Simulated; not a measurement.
# BH3, r2SCAN: a self-consistent calculation at fixed positions

Program: an electronic-structure code (development build), plane waves with its own PAW datasets. The system is an isolated atom, molecule or cluster in a periodic box.

## Input

Lengths are in Å, energies in eV and positions fractional. Keys for the starting density, mixing and convergence are left out.

```yaml
crystal:
  lattice:
    - [11.500834, 0.0, 0.0]
    - [0.0, 11.330369, 0.0]
    - [0.0, 0.0, 9.827432]
  atoms:
    - { symbol: B, position: [0.495908616, 0.529834216, 0.500996126] }
    - { symbol: H, position: [0.415183267, 0.578570295, 0.485880143] }
    - { symbol: H, position: [0.584816733, 0.578253938, 0.514119857] }
    - { symbol: H, position: [0.505704185, 0.421429705, 0.49885707] }
kpoints:
  mp_grid: { grid: [1, 1, 1], shift: [0.0, 0.0, 0.0] }
magnetization:
  spin_polarized: false
scf:
  occupations: { method: fermi_dirac }
  lower_state_search: "off"
hamiltonian:
  pseudopotentials: { kind: paw }
  xc: r2scan
basis:
  ecutwfc: 500
```

## Result

- Free energy: -203.2514 eV per cell, -50.8129 eV per atom (its zero depends on the PAW datasets)
- Energy extrapolated to zero smearing: -203.2514 eV per cell
- Valence electrons: 6
- k-points at the start of the run: 1
- Spin: not polarised

Electrons near each atom are the smooth valence density's integral over a sphere (radii in Å: B 1.15, H 0.66). The spheres may overlap, only waves up to 11 Å⁻¹ are summed, and the values aren't ionic charges.

| Atom | Electrons |
|---|---|
| B 1 | 3.23 |
| H 2 | 0.89 |
| H 3 | 0.82 |
| H 4 | 0.77 |

Long-wave Fourier components of the smooth valence density, as its integral over the cell times exp(-iG·r), in electrons:

| h k l | d, Å | Re | Im |
|---|---|---|---|
| 1 0 0 | 11.501 | -5.46 | -0.03 |
| 0 1 0 | 11.330 | -5.32 | 0.97 |
| 0 0 1 | 9.827 | -5.71 | 0.01 |
| 1 1 0 | 8.071 | 4.87 | -0.78 |
| 1 -1 0 | 8.071 | 4.83 | 0.83 |
| 1 0 1 | 7.471 | 5.09 | 0.02 |
| 1 0 -1 | 7.471 | 5.30 | 0.03 |
| 0 1 1 | 7.424 | 5.06 | -0.93 |
| 0 1 -1 | 7.424 | 5.07 | -0.92 |
| 1 1 1 | 6.237 | -4.54 | 0.70 |
| 1 1 -1 | 6.237 | -4.74 | 0.78 |
| 1 -1 1 | 6.237 | -4.52 | -0.75 |
| 1 -1 -1 | 6.237 | -4.68 | -0.84 |
| 2 0 0 | 5.750 | 4.08 | 0.04 |

This state isn't known to be the ground state.
